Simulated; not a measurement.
# In2Bi4Mn8Br2, r2SCAN: a self-consistent calculation at fixed positions

Program: an electronic-structure code (development build), plane waves with its own PAW datasets. The cell is a known structure type with other elements put in, at an estimated volume. It was generated, and needn't be a real material.

## Input

Lengths are in Å, energies in eV and positions fractional. Keys for the starting density, mixing and convergence are left out.

```yaml
crystal:
  lattice:
    - [0.0, 3.82701, 0.0]
    - [9.689387, -1.913505, 0.0]
    - [-4.441378, 1.913505, -9.808039]
  atoms:
    - { symbol: In, position: [0.8375, 0.1126, 0.4376] }
    - { symbol: In, position: [0.1625, 0.8874, 0.5624] }
    - { symbol: Bi, position: [0.20117, 0.30474, 0.9024] }
    - { symbol: Bi, position: [0.79883, 0.69526, 0.0976] }
    - { symbol: Bi, position: [0.5478, 0.3252, 0.2296] }
    - { symbol: Bi, position: [0.4522, 0.6748, 0.7704] }
    - { symbol: Mn, position: [0.2851, 0.9169, 0.3467] }
    - { symbol: Mn, position: [0.7149, 0.0831, 0.6533] }
    - { symbol: Mn, position: [0.5941, 0.1646, 0.9764] }
    - { symbol: Mn, position: [0.4059, 0.8354, 0.0236] }
    - { symbol: Mn, position: [0.1784, 0.5019, 0.1451] }
    - { symbol: Mn, position: [0.8216, 0.4981, 0.8549] }
    - { symbol: Mn, position: [0.9592, 0.1366, 0.2182] }
    - { symbol: Mn, position: [0.0408, 0.8634, 0.7818] }
    - { symbol: Br, position: [0.3964, 0.3278, 0.535] }
    - { symbol: Br, position: [0.6036, 0.6722, 0.465] }
kpoints:
  mp_grid: { grid: [5, 2, 2], shift: [0.0, 0.5, 0.0] }
magnetization:
  spin_polarized: false
scf:
  occupations: { method: methfessel_paxton, width: 0.0252 }
  lower_state_search: "off"
hamiltonian:
  pseudopotentials: { kind: paw }
  xc: r2scan
basis:
  ecutwfc: 500
```

## Result

- Free energy: -97656.3652 eV per cell, -6103.5228 eV per atom (its zero depends on the PAW datasets)
- Energy extrapolated to zero smearing: -97656.3648 eV per cell
- Valence electrons: 220
- k-points at the start of the run: 10
- Spin: not polarised

Electrons near each atom are the smooth valence density's integral over a sphere (radii in Å: In 1.40, Bi 1.40, Mn 1.40, Br 1.40). The spheres may overlap, only waves up to 11 Å⁻¹ are summed, and the values aren't ionic charges.

| Atom | Electrons |
|---|---|
| In 1 | 11.79 |
| In 2 | 11.79 |
| Bi 3 | 13.04 |
| Bi 4 | 13.04 |
| Bi 5 | 13.03 |
| Bi 6 | 13.03 |
| Mn 7 | 14.23 |
| Mn 8 | 14.23 |
| Mn 9 | 14.26 |
| Mn 10 | 14.26 |
| Mn 11 | 14.19 |
| Mn 12 | 14.19 |
| Mn 13 | 14.25 |
| Mn 14 | 14.25 |
| Br 15 | 6.14 |
| Br 16 | 6.14 |

Long-wave Fourier components of the smooth valence density, as its integral over the cell times exp(-iG·r), in electrons:

| h k l | d, Å | Re | Im |
|---|---|---|---|
| 0 0 1 | 9.808 | 26.7 | 0.00 |
| 0 1 0 | 8.827 | 20.1 | 0.00 |
| 0 1 -1 | 8.543 | -15.1 | 0.00 |
| 0 1 1 | 5.525 | -47.7 | 0.00 |
| 0 1 -2 | 5.318 | 1.88 | 0.00 |
| 0 0 2 | 4.904 | -5.04 | 0.00 |
| 0 2 -1 | 4.841 | -14.9 | 0.00 |
| 0 2 0 | 4.413 | -9.53 | 0.00 |
| 0 2 -2 | 4.272 | 0.98 | 0.00 |
| 1 0 0 | 3.735 | -1.40 | 0.00 |
| 1 -1 1 | 3.735 | -1.41 | 0.00 |
| 0 1 2 | 3.689 | 14.8 | 0.00 |
| 1 0 1 | 3.616 | -13.9 | 0.00 |
| 1 -1 0 | 3.616 | -13.9 | 0.00 |

This state isn't known to be the ground state.
